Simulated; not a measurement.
# Si2CaCu2, r2SCAN: a self-consistent calculation at fixed positions

Program: an electronic-structure code (development build), plane waves with its own PAW datasets. The cell is a slab in vacuum. It was generated, and needn't be a real material.

## Input

Lengths are in Å, energies in eV and positions fractional. Keys for the starting density, mixing and convergence are left out.

```yaml
crystal:
  lattice:
    - [5.910311, 0.0, 0.0]
    - [1.448235, 3.880514, 0.0]
    - [0.0, 0.0, 19.78865745]
  atoms:
    - { symbol: Si, position: [0.40114, 0.303305, 0.4881654] }
    - { symbol: Si, position: [0.002141, 0.555166, 0.55238866] }
    - { symbol: Ca, position: [0.065052, 0.032857, 0.42953899] }
    - { symbol: Cu, position: [0.603337, 0.70421, 0.48392383] }
    - { symbol: Cu, position: [0.701726, 0.240171, 0.57046101] }
kpoints:
  mp_grid: { grid: [3, 5, 1], shift: [0.0, 0.0, 0.0] }
magnetization:
  spin_polarized: false
scf:
  occupations: { method: gaussian, width: 0.0205 }
  lower_state_search: "off"
hamiltonian:
  pseudopotentials: { kind: paw }
  xc: r2scan
efield:
  axis: 3
  dipole_correction: true
basis:
  ecutwfc: 500
```

## Result

- Free energy: -16359.6368 eV per cell, -3271.9274 eV per atom (its zero depends on the PAW datasets)
- Energy extrapolated to zero smearing: -16359.6355 eV per cell
- Valence electrons: 56
- k-points at the start of the run: 8
- Spin: not polarised

Electrons near each atom are the smooth valence density's integral over a sphere (radii in Å: Si 1.40, Ca 1.40, Cu 1.40). The spheres may overlap, only waves up to 11 Å⁻¹ are summed, and the values aren't ionic charges.

| Atom | Electrons |
|---|---|
| Si 1 | 3.34 |
| Si 2 | 2.99 |
| Ca 3 | 8.36 |
| Cu 4 | 18.59 |
| Cu 5 | 18.34 |

Long-wave Fourier components of the smooth valence density, as its integral over the cell times exp(-iG·r), in electrons:

| h k l | d, Å | Re | Im |
|---|---|---|---|
| 0 0 1 | 19.789 | -52.3 | 3.02 |
| 0 0 2 | 9.894 | 42.2 | -5.12 |
| 0 0 3 | 6.596 | -28.3 | 5.56 |
| 1 0 0 | 5.537 | -11.4 | 22.3 |
| 1 0 1 | 5.332 | 4.27 | -23.5 |
| 1 0 -1 | 5.332 | 19.0 | -18.2 |
| 0 0 4 | 4.947 | 14.0 | -4.01 |
| 1 0 2 | 4.832 | 0.77 | 21.4 |
| 1 0 -2 | 4.832 | -25.0 | 12.4 |
| 1 0 3 | 4.241 | -2.68 | -16.2 |
| 1 0 -3 | 4.241 | 27.7 | -6.49 |
| 0 0 5 | 3.958 | -2.13 | 0.68 |
| 0 1 0 | 3.881 | 0.57 | -3.03 |
| 1 1 0 | 3.878 | 12.4 | -10.7 |

This state isn't known to be the ground state.
